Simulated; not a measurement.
# EuPt2As2, r2SCAN +U with spin-orbit coupling: a self-consistent calculation at fixed positions

Program: an electronic-structure code (development build), plane waves with its own PAW datasets. The cell is a known structure type with other elements put in, at an estimated volume. It was generated, and needn't be a real material.

## Input

Lengths are in Å, energies in eV and positions fractional. Keys for the starting density, mixing and convergence are left out.

```yaml
crystal:
  lattice:
    - [0.0, 3.992809, 0.0]
    - [3.992809, 0.0, 0.0]
    - [1.996404, 1.996404, -6.196765]
  atoms:
    - { symbol: Eu, position: [0.0, 0.0, 0.0] }
    - { symbol: Pt, position: [0.25, 0.75, 0.5] }
    - { symbol: Pt, position: [0.75, 0.25, 0.5] }
    - { symbol: As, position: [0.3625, 0.3625, 0.275] }
    - { symbol: As, position: [0.6375, 0.6375, 0.725] }
kpoints:
  mp_grid: { grid: [5, 5, 3], shift: [0.0, 0.0, 0.0] }
magnetization:
  noncollinear: true
  spin_orbit: true
scf:
  occupations: { method: fermi_dirac, width: 0.0141 }
hamiltonian:
  pseudopotentials: { kind: paw_fr }
  xc: r2scan
  hubbard:
    projectors: all-electron-ortho-atomic
    sites: [{ species: Pt, l: d, u: 3.13, j: 0.5 }]
basis:
  ecutwfc: 500
```

## Result

- Free energy: -43502.4859 eV per cell, -8700.4972 eV per atom (its zero depends on the PAW datasets)
- Energy extrapolated to zero smearing: -43502.4829 eV per cell
- Valence electrons: 83
- k-points at the start of the run: 38 (the crystal's symmetry wasn't imposed)
- Spin: spinor wavefunctions, with every site's spin moment under 0.01 μB

Electrons near each atom are the smooth valence density's integral over a sphere (radii in Å: Eu 1.40, Pt 1.40, As 1.40). The spheres may overlap, only waves up to 11 Å⁻¹ are summed, and the values aren't ionic charges.

| Atom | Electrons |
|---|---|
| Eu 1 | 14.65 |
| Pt 2 | 17.40 |
| Pt 3 | 17.40 |
| As 4 | 14.50 |
| As 5 | 14.50 |

Eigenvalues of the Hubbard occupation matrices (spin and orbital together):

- Pt 2 5d: 0.88 0.88 0.89 0.89 0.89 0.89 0.94 0.94 0.94 0.94
- Pt 3 5d: 0.88 0.88 0.89 0.89 0.89 0.89 0.94 0.94 0.94 0.94

Long-wave Fourier components of the smooth valence density, as the integral over the cell of the density times exp(-iG·r), in electrons:

| h k l | d, Å | Re | Im |
|---|---|---|---|
| 0 0 1 | 6.197 | -21.6 | 0.00 |
| 0 1 0 | 3.800 | -3.47 | 0.00 |
| 1 0 0 | 3.800 | -3.47 | 0.00 |
| 0 1 1 | 3.800 | -3.47 | 0.00 |
| 1 0 1 | 3.800 | -3.47 | 0.00 |
| 0 0 2 | 3.098 | 12.7 | 0.00 |
| 0 1 -1 | 2.871 | 25.8 | 0.00 |
| 1 0 -1 | 2.871 | 25.8 | 0.00 |
| 0 1 2 | 2.871 | 25.8 | 0.00 |
| 1 0 2 | 2.871 | 25.8 | 0.00 |
| 1 -1 0 | 2.823 | 7.73 | 0.00 |
| 1 1 1 | 2.823 | 7.71 | 0.00 |
| 1 1 0 | 2.569 | 24.1 | 0.00 |
| 1 -1 1 | 2.569 | 24.1 | 0.00 |

A later search on this cell and these settings reached a state 1446 meV per atom lower, so the state above isn't the ground state.
